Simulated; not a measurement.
# Cs4F8O2Te2, a composed functional: a self-consistent calculation at fixed positions

Program: an electronic-structure code (development build), plane waves with its own PAW datasets. The cell is strained, with displaced atoms. It was generated, and needn't be a real material.

## Input

Lengths are in Å, energies in eV and positions fractional. Keys for the starting density, mixing and convergence are left out.

```yaml
crystal:
  lattice:
    - [6.681882, 0.038313, 0.001031]
    - [3.29905, -7.219854, 0.100779]
    - [-0.001105, 0.098219, -7.111678]
  atoms:
    - { symbol: Cs, position: [0.566722, 0.870812, 0.746407] }
    - { symbol: Cs, position: [0.435913, 0.124794, 0.254705] }
    - { symbol: F, position: [0.113247, 0.214808, 0.955216] }
    - { symbol: F, position: [0.892414, 0.782279, 0.450047] }
    - { symbol: F, position: [0.327557, 0.794998, 0.053523] }
    - { symbol: F, position: [0.66904, 0.212334, 0.541172] }
    - { symbol: F, position: [0.896675, 0.783752, 0.054955] }
    - { symbol: F, position: [0.115702, 0.209838, 0.550752] }
    - { symbol: F, position: [0.663021, 0.219326, 0.947703] }
    - { symbol: F, position: [0.329109, 0.788884, 0.452232] }
    - { symbol: Cs, position: [0.246649, 0.512198, 0.753236] }
    - { symbol: Cs, position: [0.761311, 0.484046, 0.248217] }
    - { symbol: O, position: [0.774588, 0.449641, 0.74394] }
    - { symbol: O, position: [0.226372, 0.545421, 0.245285] }
    - { symbol: Te, position: [0.891792, 0.216914, 0.748195] }
    - { symbol: Te, position: [0.116128, 0.783905, 0.251525] }
kpoints:
  mp_grid: { grid: [3, 3, 3], shift: [0.0, 0.0, 0.0] }
magnetization:
  spin_polarized: false
scf:
  occupations: { method: fermi_dirac }
  lower_state_search: "off"
hamiltonian:
  pseudopotentials: { kind: paw }
  xc: { exchange: { pbe: 0.31, rpw86: 0.69 }, correlation: lda }
basis:
  ecutwfc: 420
```

## Result

- Free energy: -44984.5203 eV per cell, -2811.5325 eV per atom (its zero depends on the PAW datasets)
- Energy extrapolated to zero smearing: -44984.5203 eV per cell
- Valence electrons: 136
- k-points at the start of the run: 14
- Spin: not polarised

Electrons near each atom are the smooth valence density's integral over a sphere (radii in Å: Cs 1.40, F 0.96, O 0.95, Te 1.40). The spheres may overlap, only waves up to 11 Å⁻¹ are summed, and the values aren't ionic charges.

| Atom | Electrons |
|---|---|
| Cs 1 | 6.70 |
| Cs 2 | 6.70 |
| F 3 | 6.72 |
| F 4 | 6.74 |
| F 5 | 6.74 |
| F 6 | 6.72 |
| F 7 | 6.74 |
| F 8 | 6.74 |
| F 9 | 6.73 |
| F 10 | 6.75 |
| Cs 11 | 6.69 |
| Cs 12 | 6.69 |
| O 13 | 5.89 |
| O 14 | 5.84 |
| Te 15 | 14.88 |
| Te 16 | 14.87 |

Long-wave Fourier components of the smooth valence density, as its integral over the cell times exp(-iG·r), in electrons:

| h k l | d, Å | Re | Im |
|---|---|---|---|
| 0 1 0 | 7.237 | 2.89 | -0.30 |
| 0 0 1 | 7.110 | -0.70 | -0.74 |
| 1 0 0 | 6.093 | 18.2 | -1.23 |
| 1 1 0 | 6.040 | 18.8 | -0.54 |
| 0 1 -1 | 5.143 | -34.6 | 0.26 |
| 0 1 1 | 5.003 | 33.1 | -0.48 |
| 1 0 1 | 4.652 | -21.5 | -1.00 |
| 1 1 -1 | 4.631 | -20.7 | 0.45 |
| 1 0 -1 | 4.601 | 21.8 | -0.54 |
| 1 1 1 | 4.576 | 20.5 | 0.01 |
| 1 -1 0 | 3.933 | -23.5 | -1.42 |
| 1 2 0 | 3.890 | -21.6 | -0.61 |
| 0 2 0 | 3.618 | -45.3 | 0.94 |
| 0 0 2 | 3.555 | -8.11 | -0.89 |

This state isn't known to be the ground state.
